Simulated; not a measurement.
# Cd2Li4O8, revPBE: a self-consistent calculation at fixed positions

Program: an electronic-structure code (development build), plane waves with its own PAW datasets. The cell is a known structure type with other elements put in, then strained and with its atoms displaced. It was generated, and needn't be a real material.

## Input

Lengths are in Å, energies in eV and positions fractional. Keys for the starting density, mixing and convergence are left out.

```yaml
crystal:
  lattice:
    - [-3.163311, 3.228195, 4.058882]
    - [3.146678, -3.262944, 4.072919]
    - [3.10503, 3.204663, -4.085808]
  atoms:
    - { symbol: Cd, position: [0.654732, 0.354977, 0.266258] }
    - { symbol: Cd, position: [0.380373, 0.638872, 0.759234] }
    - { symbol: Li, position: [0.990023, 0.988316, 0.97198] }
    - { symbol: Li, position: [0.989666, 0.487752, 0.006945] }
    - { symbol: Li, position: [0.522884, 0.059728, 0.562325] }
    - { symbol: Li, position: [0.987936, 0.997966, 0.502007] }
    - { symbol: O, position: [0.782107, 0.275408, 0.5684] }
    - { symbol: O, position: [0.25427, 0.248824, 0.44497] }
    - { symbol: O, position: [0.237127, 0.256984, 0.995815] }
    - { symbol: O, position: [0.248151, 0.828059, 0.032995] }
    - { symbol: O, position: [0.238465, 0.694818, 0.470015] }
    - { symbol: O, position: [0.743493, 0.194861, 0.962481] }
    - { symbol: O, position: [0.777104, 0.729585, 0.995277] }
    - { symbol: O, position: [0.74558, 0.788378, 0.530225] }
kpoints:
  mp_grid: { grid: [4, 4, 4], shift: [0.0, 0.5, 0.5] }
magnetization:
  spin_polarized: false
scf:
  occupations: { method: fermi_dirac }
  lower_state_search: "off"
hamiltonian:
  pseudopotentials: { kind: paw }
  xc: revpbe
basis:
  ecutwfc: 420
```

## Result

- Free energy: -21876.0282 eV per cell, -1562.5734 eV per atom (its zero depends on the PAW datasets)
- Energy extrapolated to zero smearing: -21875.7072 eV per cell
- Valence electrons: 100
- k-points at the start of the run: 32
- Spin: not polarised

Electrons near each atom are the smooth valence density's integral over a sphere (radii in Å: Cd 1.40, Li 1.40, O 0.95). The spheres may overlap, only waves up to 11 Å⁻¹ are summed, and the values aren't ionic charges.

| Atom | Electrons |
|---|---|
| Cd 1 | 19.07 |
| Cd 2 | 19.48 |
| Li 3 | 3.80 |
| Li 4 | 3.41 |
| Li 5 | 3.55 |
| Li 6 | 2.96 |
| O 7 | 5.51 |
| O 8 | 5.44 |
| O 9 | 5.39 |
| O 10 | 5.40 |
| O 11 | 5.55 |
| O 12 | 5.52 |
| O 13 | 5.45 |
| O 14 | 5.41 |

Long-wave Fourier components of the smooth valence density, as its integral over the cell times exp(-iG·r), in electrons:

| h k l | d, Å | Re | Im |
|---|---|---|---|
| 0 1 -1 | 5.066 | 24.1 | 1.34 |
| 1 0 0 | 5.024 | -14.7 | 3.21 |
| 1 0 -1 | 4.966 | -11.7 | 0.86 |
| 0 1 0 | 4.946 | -14.4 | -2.07 |
| 1 -1 0 | 4.524 | -5.24 | 1.42 |
| 0 0 1 | 4.442 | 0.20 | 2.10 |
| 1 1 -1 | 4.066 | -1.98 | -4.74 |
| 1 -1 1 | 3.216 | -26.9 | -0.16 |
| 1 -1 -1 | 3.125 | 28.0 | -3.04 |
| 0 2 -1 | 3.029 | -24.9 | -1.65 |
| 2 0 -1 | 3.020 | 26.3 | -4.02 |
| 1 1 -2 | 3.013 | -25.9 | 1.40 |
| 1 1 0 | 2.986 | 25.4 | -0.40 |
| 1 -2 1 | 2.721 | 7.15 | -2.89 |

This state isn't known to be the ground state.
